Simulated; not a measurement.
# KErS2, PBEsol with spin-orbit coupling: a self-consistent calculation at fixed positions

Program: an electronic-structure code (development build), plane waves with its own PAW datasets. The cell is strained, with displaced atoms. It was generated, and needn't be a real material.

## Input

Lengths are in Å, energies in eV and positions fractional. Keys for the starting density, mixing and convergence are left out.

```yaml
crystal:
  lattice:
    - [2.041275, 3.527526, 0.003447]
    - [-2.04507, 3.529717, 0.006192]
    - [-2.048815, 1.187455, 7.460286]
  atoms:
    - { symbol: K, position: [0.009643, 0.988867, 0.005467] }
    - { symbol: Er, position: [0.518479, 0.003964, 0.495271], spin: 3, spin_axis: [0.79731, 0.24968, -0.54951] }
    - { symbol: S, position: [0.199122, 0.552717, 0.712796] }
    - { symbol: S, position: [0.767375, 0.465847, 0.298113] }
kpoints:
  mp_grid: { grid: [5, 5, 3], shift: [0.5, 0.0, 0.0] }
magnetization:
  noncollinear: true
  spin_orbit: true
scf:
  occupations: { method: fermi_dirac }
hamiltonian:
  pseudopotentials: { kind: paw_fr }
  xc: pbesol
basis:
  ecutwfc: 420
```

## Result

- Free energy: -15280.2031 eV per cell, -3820.0508 eV per atom (its zero depends on the PAW datasets)
- Energy extrapolated to zero smearing: -15280.1531 eV per cell
- Valence electrons: 43
- k-points at the start of the run: 75
- Spin: spinor wavefunctions
- Total spin moment of the cell: about (-0.9, -0.1, -2.5) μB

Electrons near each atom are the smooth valence density's integral over a sphere (radii in Å: K 1.40, Er 1.40, S 1.32). The spheres may overlap, only waves up to 11 Å⁻¹ are summed, and the values aren't ionic charges. The spin moments are the program's own, under a smooth weight round each atom that overlaps its neighbours', so an atom can show some of a neighbour's spin and they needn't add up to the total.

| Atom | Electrons | Spin moment (x, y, z), μB |
|---|---|---|
| K 1 | 7.85 | 0.00, 0.00, 0.00 |
| Er 2 | 19.80 | -0.83, -0.12, -2.24 |
| S 3 | 5.28 | -0.02, 0.00, -0.05 |
| S 4 | 5.33 | -0.02, 0.00, -0.04 |

Long-wave Fourier components of the smooth valence density, as its integral over the cell times exp(-iG·r), in electrons:

| h k l | d, Å | Re | Im |
|---|---|---|---|
| 0 0 1 | 7.457 | -15.0 | -0.75 |
| 0 0 2 | 3.729 | 15.9 | 0.99 |
| 0 1 1 | 3.496 | -10.0 | 0.14 |
| 1 0 0 | 3.491 | -8.44 | 1.65 |
| 1 1 0 | 3.484 | -9.42 | 2.27 |
| 0 1 0 | 3.371 | 14.8 | 0.37 |
| 1 0 -1 | 3.370 | 14.5 | -3.30 |
| 1 1 1 | 3.368 | 14.6 | -1.95 |
| 0 1 2 | 2.993 | 24.5 | -0.15 |
| 1 0 1 | 2.988 | 24.0 | -1.38 |
| 1 1 -1 | 2.981 | 24.1 | -1.80 |
| 1 1 2 | 2.774 | -6.85 | 0.81 |
| 1 0 -2 | 2.773 | -7.35 | 2.70 |
| 0 1 -1 | 2.772 | -6.64 | 1.17 |

This state isn't known to be the ground state. An open f shell has many self-consistent states, and a run often ends in a higher one.
